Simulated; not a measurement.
# NCH2, r2SCAN: a self-consistent calculation at fixed positions

Program: an electronic-structure code (development build), plane waves with its own PAW datasets. The system is an isolated atom, molecule or cluster in a periodic box.

## Input

Lengths are in Å, energies in eV and positions fractional. Keys for the starting density, mixing and convergence are left out.

```yaml
crystal:
  lattice:
    - [9.015753, 0.0, 0.0]
    - [0.0, 9.291852, 0.0]
    - [0.0, 0.0, 8.893782]
  atoms:
    - { symbol: "N", position: [0.566386917, 0.524011337, 0.585300113], spin: 1.0 }
    - { symbol: C, position: [0.484404681, 0.50657533, 0.469906322] }
    - { symbol: H, position: [0.469644797, 0.403220022, 0.417013355] }
    - { symbol: H, position: [0.433613083, 0.596779978, 0.414699887] }
kpoints:
  mp_grid: { grid: [1, 1, 1], shift: [0.0, 0.0, 0.0] }
magnetization:
  spin_polarized: true
scf:
  occupations: { method: fermi_dirac }
hamiltonian:
  pseudopotentials: { kind: paw }
  xc: r2scan
basis:
  ecutwfc: 500
```

## Result

- Free energy: -666.2730 eV per cell, -166.5683 eV per atom (its zero depends on the PAW datasets)
- Energy extrapolated to zero smearing: -666.2730 eV per cell
- Valence electrons: 11
- k-points at the start of the run: 1
- Spin: collinear
- Total spin moment of the cell: about 1.0 μB

Electrons near each atom are the smooth valence density's integral over a sphere (radii in Å: N 1.02, C 1.06, H 0.66). The spheres may overlap, only waves up to 11 Å⁻¹ are summed, and the values aren't ionic charges. The spin moments are the program's own, from other spheres that don't overlap.

| Atom | Electrons | Spin moment, μB |
|---|---|---|
| N 1 | 4.92 | 0.42 |
| C 2 | 4.79 | -0.03 |
| H 3 | 0.87 | 0.04 |
| H 4 | 0.88 | 0.04 |

Long-wave Fourier components of the smooth valence density, as its integral over the cell times exp(-iG·r), in electrons:

| h k l | d, Å | Re | Im |
|---|---|---|---|
| 0 1 0 | 9.292 | -10.1 | 0.91 |
| 1 0 0 | 9.016 | -9.84 | 1.17 |
| 0 0 1 | 8.894 | -9.35 | 1.01 |
| 1 1 0 | 6.471 | 8.84 | -1.93 |
| 1 -1 0 | 6.471 | 9.22 | -0.40 |
| 0 1 1 | 6.425 | 8.25 | -1.81 |
| 0 1 -1 | 6.425 | 8.93 | 0.32 |
| 1 0 1 | 6.332 | 7.09 | -1.66 |
| 1 0 -1 | 6.332 | 9.70 | -0.11 |
| 1 1 1 | 5.232 | -6.08 | 2.16 |
| 1 1 -1 | 5.232 | -9.07 | 0.88 |
| 1 -1 1 | 5.232 | -6.98 | 1.29 |
| 1 -1 -1 | 5.232 | -8.76 | -0.77 |
| 0 2 0 | 4.646 | 7.81 | -1.55 |

This state isn't known to be the ground state.
